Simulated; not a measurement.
# O6Ge2Cu2, PBE: a self-consistent calculation at fixed positions

Program: an electronic-structure code (development build), plane waves with its own PAW datasets. The cell matches entry 1520897 of the Crystallography Open Database, at 0.968 times its volume per atom.

## Input

Lengths are in Å, energies in eV and positions fractional. Keys for the starting density, mixing and convergence are left out.

```yaml
crystal:
  lattice:
    - [4.73299063, 0.0, 0.0]
    - [0.0, 8.33830615, 0.0]
    - [0.0, 0.0, 2.90213852]
  atoms:
    - { symbol: O, position: [0.2836, 0.083, 0.5], spin: 0.0 }
    - { symbol: O, position: [0.7164, 0.917, 0.5], spin: 0.0 }
    - { symbol: O, position: [0.2836, 0.417, 0.5], spin: 0.0 }
    - { symbol: O, position: [0.7164, 0.583, 0.5], spin: 0.0 }
    - { symbol: Ge, position: [0.0744, 0.25, 0.5], spin: 0.0 }
    - { symbol: Ge, position: [0.9256, 0.75, 0.5], spin: 0.0 }
    - { symbol: O, position: [0.864, 0.25, 0.0], spin: 0.0 }
    - { symbol: O, position: [0.136, 0.75, 0.0], spin: 0.0 }
    - { symbol: Cu, position: [0.5, 0.0, 0.0], spin: 1.0 }
    - { symbol: Cu, position: [0.5, 0.5, 0.0], spin: -1.0 }
kpoints:
  mp_grid: { grid: [4, 2, 6], shift: [0.0, 0.0, 0.0] }
magnetization:
  spin_polarized: true
scf:
  occupations: { method: fermi_dirac, width: 0.0243 }
hamiltonian:
  pseudopotentials: { kind: paw }
  xc: pbe
basis:
  ecutwfc: 420
```

## Result

- Free energy: -25241.0237 eV per cell, -2524.1024 eV per atom (its zero depends on the PAW datasets)
- Energy extrapolated to zero smearing: -25241.0236 eV per cell
- Valence electrons: 102
- k-points at the start of the run: 24
- Spin: collinear
- Total spin moment of the cell: about 0.0 μB

Electrons near each atom are the smooth valence density's integral over a sphere (radii in Å: O 0.95, Ge 1.40, Cu 1.40). The spheres may overlap, only waves up to 11 Å⁻¹ are summed, and the values aren't ionic charges. The spin moments are the program's own, from other spheres that don't overlap.

| Atom | Electrons | Spin moment, μB |
|---|---|---|
| O 1 | 5.83 | 0.12 |
| O 2 | 5.83 | 0.12 |
| O 3 | 5.83 | -0.12 |
| O 4 | 5.83 | -0.12 |
| Ge 5 | 15.31 | 0.00 |
| Ge 6 | 15.31 | 0.00 |
| O 7 | 5.81 | 0.00 |
| O 8 | 5.81 | 0.00 |
| Cu 9 | 19.25 | 0.64 |
| Cu 10 | 19.25 | -0.64 |

Long-wave Fourier components of the smooth valence density, as its integral over the cell times exp(-iG·r), in electrons:

| h k l | d, Å | Re | Im |
|---|---|---|---|
| 1 0 0 | 4.733 | -10.3 | 0.00 |
| 0 2 0 | 4.169 | 10.6 | 0.00 |
| 1 1 0 | 4.116 | -12.2 | 0.00 |
| 1 -1 0 | 4.116 | 12.2 | 0.00 |
| 1 2 0 | 3.128 | -54.5 | 0.00 |
| 1 -2 0 | 3.128 | -54.5 | 0.00 |
| 0 0 1 | 2.902 | 1.08 | 0.00 |
| 1 0 1 | 2.474 | -33.1 | 0.00 |
| 1 0 -1 | 2.474 | -33.1 | 0.00 |
| 1 3 0 | 2.397 | -12.8 | 0.00 |
| 1 -3 0 | 2.397 | 12.8 | 0.00 |
| 0 2 1 | 2.382 | 27.3 | 0.00 |
| 0 2 -1 | 2.382 | 27.3 | 0.00 |
| 1 1 1 | 2.372 | 20.5 | 0.00 |

This state isn't known to be the ground state.
